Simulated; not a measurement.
# Se4La4, PBE: a self-consistent calculation at fixed positions

Program: an electronic-structure code (development build), plane waves with its own PAW datasets. The cell is strained, with displaced atoms. It was generated, and needn't be a real material.

## Input

Lengths are in Å, energies in eV and positions fractional. Keys for the starting density, mixing and convergence are left out.

```yaml
crystal:
  lattice:
    - [-2.964602, 2.931487, 5.909003]
    - [2.929427, -3.017818, 5.934581]
    - [2.961108, 2.988745, -0.030376]
  atoms:
    - { symbol: Se, position: [0.25432, 0.245975, 0.003656] }
    - { symbol: Se, position: [0.247723, 0.747661, 0.48942] }
    - { symbol: Se, position: [0.738046, 0.270411, 0.491677] }
    - { symbol: Se, position: [0.758373, 0.74872, 0.012624] }
    - { symbol: La, position: [0.006312, 0.000181, 0.985879] }
    - { symbol: La, position: [0.980014, 0.504469, 0.517155] }
    - { symbol: La, position: [0.488108, 0.008341, 0.497985] }
    - { symbol: La, position: [0.497455, 0.508462, 0.00755] }
kpoints:
  mp_grid: { grid: [3, 3, 4], shift: [0.0, 0.0, 0.5] }
magnetization:
  spin_polarized: false
scf:
  occupations: { method: fermi_dirac }
  lower_state_search: "off"
hamiltonian:
  pseudopotentials: { kind: paw }
  xc: pbe
basis:
  ecutwfc: 420
```

## Result

- Free energy: -46892.0269 eV per cell, -5861.5034 eV per atom (its zero depends on the PAW datasets)
- Energy extrapolated to zero smearing: -46891.9663 eV per cell
- Valence electrons: 108
- k-points at the start of the run: 18
- Spin: not polarised

Electrons near each atom are the smooth valence density's integral over a sphere (radii in Å: Se 1.40, La 1.40). The spheres may overlap, only waves up to 11 Å⁻¹ are summed, and the values aren't ionic charges.

| Atom | Electrons |
|---|---|
| Se 1 | 15.28 |
| Se 2 | 15.28 |
| Se 3 | 15.28 |
| Se 4 | 15.28 |
| La 5 | 8.29 |
| La 6 | 8.33 |
| La 7 | 8.30 |
| La 8 | 8.31 |

Long-wave Fourier components of the smooth valence density, as its integral over the cell times exp(-iG·r), in electrons:

| h k l | d, Å | Re | Im |
|---|---|---|---|
| 0 1 0 | 6.857 | -1.86 | 0.37 |
| 1 0 0 | 6.818 | -0.57 | -0.10 |
| 1 1 0 | 5.921 | 0.02 | -1.32 |
| 0 0 1 | 4.207 | 0.00 | -2.03 |
| 1 -1 0 | 4.187 | 0.33 | -5.70 |
| 0 1 -1 | 3.611 | 1.05 | 0.11 |
| 1 0 -1 | 3.581 | 0.62 | -1.94 |
| 1 2 0 | 3.579 | -3.45 | 0.98 |
| 1 0 1 | 3.579 | 1.51 | 0.76 |
| 2 1 0 | 3.562 | -0.50 | -0.91 |
| 0 1 1 | 3.561 | 2.75 | 0.46 |
| 1 1 -1 | 3.453 | -27.7 | 1.51 |
| 0 2 0 | 3.428 | -27.3 | 0.53 |
| 2 0 0 | 3.409 | -27.6 | 1.50 |

This state isn't known to be the ground state.
